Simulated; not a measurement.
# ScMg, r2SCAN: a self-consistent calculation at fixed positions

Program: an electronic-structure code (development build), plane waves with its own PAW datasets. The cell is a known structure type with other elements put in, then strained and with its atoms displaced. It was generated, and needn't be a real material.

## Input

Lengths are in Å, energies in eV and positions fractional. Keys for the starting density, mixing and convergence are left out.

```yaml
crystal:
  lattice:
    - [3.252966, -0.037193, 0.041837]
    - [-0.037193, 3.410012, 0.011542]
    - [0.041837, 0.011542, 3.350309]
  atoms:
    - { symbol: Sc, position: [0.503413, 0.518381, 0.536397] }
    - { symbol: Mg, position: [0.01171, 0.033376, 0.966255] }
kpoints:
  mp_grid: { grid: [6, 5, 5], shift: [0.5, 0.0, 0.5] }
magnetization:
  spin_polarized: false
scf:
  occupations: { method: fermi_dirac }
  lower_state_search: "off"
hamiltonian:
  pseudopotentials: { kind: paw }
  xc: r2scan
basis:
  ecutwfc: 500
```

## Result

- Free energy: -4066.4622 eV per cell, -2033.2311 eV per atom (its zero depends on the PAW datasets)
- Energy extrapolated to zero smearing: -4066.4269 eV per cell
- Valence electrons: 21
- k-points at the start of the run: 75
- Spin: not polarised

Electrons near each atom are the smooth valence density's integral over a sphere (radii in Å: Sc 1.40, Mg 1.40). The spheres may overlap, only waves up to 11 Å⁻¹ are summed, and the values aren't ionic charges.

| Atom | Electrons |
|---|---|
| Sc 1 | 9.63 |
| Mg 2 | 9.30 |

Long-wave Fourier components of the smooth valence density, as its integral over the cell times exp(-iG·r), in electrons:

| h k l | d, Å | Re | Im |
|---|---|---|---|
| 0 1 0 | 3.409 | 0.47 | -0.77 |
| 0 0 1 | 3.349 | 0.64 | 3.15 |
| 1 0 0 | 3.252 | 0.67 | -0.40 |
| 0 1 1 | 2.398 | 11.1 | -1.69 |
| 0 1 -1 | 2.381 | 10.8 | -2.02 |
| 1 -1 0 | 2.380 | 11.2 | 1.33 |
| 1 0 1 | 2.363 | 11.1 | -0.36 |
| 1 1 0 | 2.327 | 10.8 | -2.42 |
| 1 0 -1 | 2.304 | 10.7 | -0.75 |
| 1 -1 1 | 1.953 | 1.32 | 2.44 |
| 1 1 1 | 1.932 | 1.89 | 1.00 |
| 1 -1 -1 | 1.928 | 1.84 | -1.66 |
| 1 1 -1 | 1.891 | 1.06 | -2.95 |
| 0 2 0 | 1.705 | 7.87 | -2.84 |

This state isn't known to be the ground state.
